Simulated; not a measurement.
# Au2Br6Cs2, a composed functional: a self-consistent calculation at fixed positions

Program: an electronic-structure code (development build), plane waves with its own PAW datasets. The cell is strained, with displaced atoms. It was generated, and needn't be a real material.

## Input

Lengths are in Å, energies in eV and positions fractional. Keys for the starting density, mixing and convergence are left out.

```yaml
crystal:
  lattice:
    - [-0.011738, 7.872015, 0.026722]
    - [7.926298, -0.011738, -0.002102]
    - [3.958812, 3.910667, -5.733499]
  atoms:
    - { symbol: Au, position: [0.984868, 0.005875, 0.016306] }
    - { symbol: Au, position: [0.513032, 0.506922, 0.022926] }
    - { symbol: Br, position: [0.217317, 0.201388, 0.025996] }
    - { symbol: Br, position: [0.231165, 0.787415, 0.986262] }
    - { symbol: Br, position: [0.780334, 0.76606, 0.013657] }
    - { symbol: Br, position: [0.767925, 0.225299, 0.997611] }
    - { symbol: Br, position: [0.69282, 0.690254, 0.585394] }
    - { symbol: Br, position: [0.280458, 0.30566, 0.427862] }
    - { symbol: Cs, position: [0.769508, 0.276348, 0.474109] }
    - { symbol: Cs, position: [0.265277, 0.774388, 0.487819] }
kpoints:
  mp_grid: { grid: [2, 2, 2], shift: [0, 0, 0] }
magnetization:
  spin_polarized: false
scf:
  occupations: { method: fermi_dirac }
hamiltonian:
  pseudopotentials: { kind: paw }
  xc: { preset: r2scan0, exx: 0.094 }
basis:
  ecutwfc: 500
```

## Result

The hybrid ran on the mesh above. Its free energy and density were then corrected to a 3×3×3 mesh, by adding the change that an r2SCAN run showed between the two meshes.

- Free energy: -54462.7452 eV per cell, -5446.2745 eV per atom (its zero depends on the PAW datasets)
- Valence electrons: 98
- k-points at the start of the run: 8
- Spin: not polarised

Electrons near each atom are the smooth valence density's integral over a sphere (radii in Å: Au 1.40, Br 1.40, Cs 1.40). The spheres may overlap, only waves up to 11 Å⁻¹ are summed, and the values aren't ionic charges.

| Atom | Electrons |
|---|---|
| Au 1 | 17.84 |
| Au 2 | 17.83 |
| Br 3 | 6.11 |
| Br 4 | 6.04 |
| Br 5 | 6.10 |
| Br 6 | 6.11 |
| Br 7 | 6.09 |
| Br 8 | 6.20 |
| Cs 9 | 6.66 |
| Cs 10 | 6.67 |

Long-wave Fourier components of the smooth valence density, as its integral over the cell times exp(-iG·r), in electrons:

| h k l | d, Å | Re | Im |
|---|---|---|---|
| 0 1 1 | 6.526 | 1.79 | 0.85 |
| 0 1 0 | 6.523 | 0.29 | 0.25 |
| 1 0 0 | 6.515 | 0.55 | 2.68 |
| 1 0 1 | 6.474 | 1.80 | 3.37 |
| 0 0 1 | 5.746 | 32.2 | -5.95 |
| 1 -1 0 | 5.594 | 31.3 | 0.18 |
| 1 1 1 | 5.577 | 31.1 | -2.31 |
| 1 -1 -1 | 4.018 | 29.6 | 3.60 |
| 1 1 0 | 4.011 | 31.0 | -5.28 |
| 1 -1 1 | 3.998 | 30.4 | -3.38 |
| 1 1 2 | 3.993 | 28.6 | -6.50 |
| 0 2 1 | 3.963 | 29.1 | -8.07 |
| 2 0 1 | 3.936 | 28.8 | -2.52 |
| 1 0 -1 | 3.454 | 6.49 | 2.65 |

This state isn't known to be the ground state.
